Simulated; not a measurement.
# HgSr, PBEsol with spin-orbit coupling: a self-consistent calculation at fixed positions

Program: an electronic-structure code (development build), plane waves with its own PAW datasets. The cell matches entry 1523313 of the Crystallography Open Database, at 0.985 times its volume per atom.

## Input

Lengths are in Å, energies in eV and positions fractional. Keys for the starting density, mixing and convergence are left out.

```yaml
crystal:
  lattice:
    - [3.93471235, 0.0, 0.0]
    - [0.0, 3.93471235, 0.0]
    - [0.0, 0.0, 3.93471235]
  atoms:
    - { symbol: Hg, position: [0.0, 0.0, 0.0] }
    - { symbol: Sr, position: [0.5, 0.5, 0.5] }
kpoints:
  mp_grid: { grid: [5, 5, 5], shift: [0.5, 0.5, 0.5] }
magnetization:
  noncollinear: true
  spin_orbit: true
scf:
  occupations: { method: fermi_dirac, width: 0.1333 }
hamiltonian:
  pseudopotentials: { kind: paw_fr }
  xc: pbesol
basis:
  ecutwfc: 420
```

## Result

- Free energy: -17201.9369 eV per cell, -8600.9684 eV per atom (its zero depends on the PAW datasets)
- Energy extrapolated to zero smearing: -17201.9009 eV per cell
- Valence electrons: 30
- k-points at the start of the run: 10
- Spin: spinor wavefunctions, with every site's spin moment under 0.01 μB

Electrons near each atom are the smooth valence density's integral over a sphere (radii in Å: Hg 1.40, Sr 1.40). The spheres may overlap, only waves up to 11 Å⁻¹ are summed, and the values aren't ionic charges.

| Atom | Electrons |
|---|---|
| Hg 1 | 18.60 |
| Sr 2 | 8.03 |

Long-wave Fourier components of the smooth valence density, as its integral over the cell times exp(-iG·r), in electrons:

| h k l | d, Å | Re | Im |
|---|---|---|---|
| 0 0 1 | 3.935 | 9.04 | 0.00 |
| 0 1 0 | 3.935 | 9.04 | 0.00 |
| 1 0 0 | 3.935 | 9.04 | 0.00 |
| 0 1 1 | 2.782 | 15.8 | 0.00 |
| 0 1 -1 | 2.782 | 15.8 | 0.00 |
| 1 0 1 | 2.782 | 15.8 | 0.00 |
| 1 0 -1 | 2.782 | 15.8 | 0.00 |
| 1 1 0 | 2.782 | 15.8 | 0.00 |
| 1 -1 0 | 2.782 | 15.8 | 0.00 |
| 1 1 1 | 2.272 | 6.12 | 0.00 |
| 1 1 -1 | 2.272 | 6.12 | 0.00 |
| 1 -1 1 | 2.272 | 6.12 | 0.00 |
| 1 -1 -1 | 2.272 | 6.12 | 0.00 |
| 0 0 2 | 1.967 | 9.71 | 0.00 |

This state isn't known to be the ground state.
